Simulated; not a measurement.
# O7W2CuLi2, PBEsol: a self-consistent calculation at fixed positions

Program: an electronic-structure code (development build), plane waves with its own PAW datasets. The cell is a crystal's, with a point defect. It was generated, and needn't be a real material.

## Input

Lengths are in Å, energies in eV and positions fractional. Keys for the starting density, mixing and convergence are left out.

```yaml
crystal:
  lattice:
    - [5.23758, -0.012513, 0.073478]
    - [2.341278, 5.030007, -0.003884]
    - [0.511308, 1.907609, 5.60578]
  atoms:
    - { symbol: O, position: [0.268071, 0.276527, 0.078707] }
    - { symbol: O, position: [0.720422, 0.735321, 0.905062] }
    - { symbol: W, position: [0.283397, 0.961148, 0.334113] }
    - { symbol: W, position: [0.72993, 0.034458, 0.676156] }
    - { symbol: Cu, position: [0.498195, 0.497534, 0.98573] }
    - { symbol: O, position: [0.847344, 0.220491, 0.360111] }
    - { symbol: O, position: [0.154499, 0.779497, 0.662693] }
    - { symbol: Li, position: [0.944799, 0.568181, 0.222997] }
    - { symbol: Li, position: [0.070962, 0.423469, 0.753144] }
    - { symbol: O, position: [0.232166, 0.746784, 0.183382] }
    - { symbol: O, position: [0.771185, 0.236307, 0.823976] }
    - { symbol: O, position: [0.67407, 0.783804, 0.436662] }
kpoints:
  mp_grid: { grid: [4, 4, 3], shift: [0.0, 0.5, 0.5] }
magnetization:
  spin_polarized: false
scf:
  occupations: { method: fermi_dirac }
  lower_state_search: "off"
hamiltonian:
  pseudopotentials: { kind: paw }
  xc: pbesol
total_charge: 1
basis:
  ecutwfc: 420
```

## Result

- Free energy: -31443.9228 eV per cell, -2620.3269 eV per atom (its zero depends on the PAW datasets)
- Energy extrapolated to zero smearing: -31443.8576 eV per cell
- Valence electrons: 94
- k-points at the start of the run: 24
- Spin: not polarised

Electrons near each atom are the smooth valence density's integral over a sphere (radii in Å: O 0.95, W 1.40, Cu 1.40, Li 1.40). The spheres may overlap, only waves up to 11 Å⁻¹ are summed, and the values aren't ionic charges.

| Atom | Electrons |
|---|---|
| O 1 | 5.69 |
| O 2 | 5.74 |
| W 3 | 12.97 |
| W 4 | 13.32 |
| Cu 5 | 18.59 |
| O 6 | 5.63 |
| O 7 | 5.60 |
| Li 8 | 3.20 |
| Li 9 | 2.88 |
| O 10 | 5.66 |
| O 11 | 5.78 |
| O 12 | 5.60 |

Long-wave Fourier components of the smooth valence density, as its integral over the cell times exp(-iG·r), in electrons:

| h k l | d, Å | Re | Im |
|---|---|---|---|
| 0 0 1 | 5.612 | 9.95 | 0.47 |
| 0 1 0 | 4.778 | 1.16 | 5.39 |
| 1 0 0 | 4.749 | -12.5 | 4.62 |
| 1 1 0 | 4.393 | 18.2 | -0.50 |
| 0 1 1 | 4.385 | -25.5 | -5.87 |
| 1 1 1 | 3.972 | -7.40 | 6.57 |
| 1 0 -1 | 3.709 | 3.30 | -4.50 |
| 1 0 1 | 3.547 | -34.0 | -4.31 |
| 0 1 -1 | 3.176 | -27.3 | -3.67 |
| 1 1 -1 | 3.105 | 23.4 | -0.88 |
| 0 1 2 | 2.843 | -16.7 | 0.37 |
| 1 -1 0 | 2.835 | 3.87 | 4.49 |
| 0 0 2 | 2.806 | 1.78 | 6.60 |
| 1 -1 -1 | 2.781 | 28.9 | -3.05 |

This state isn't known to be the ground state.
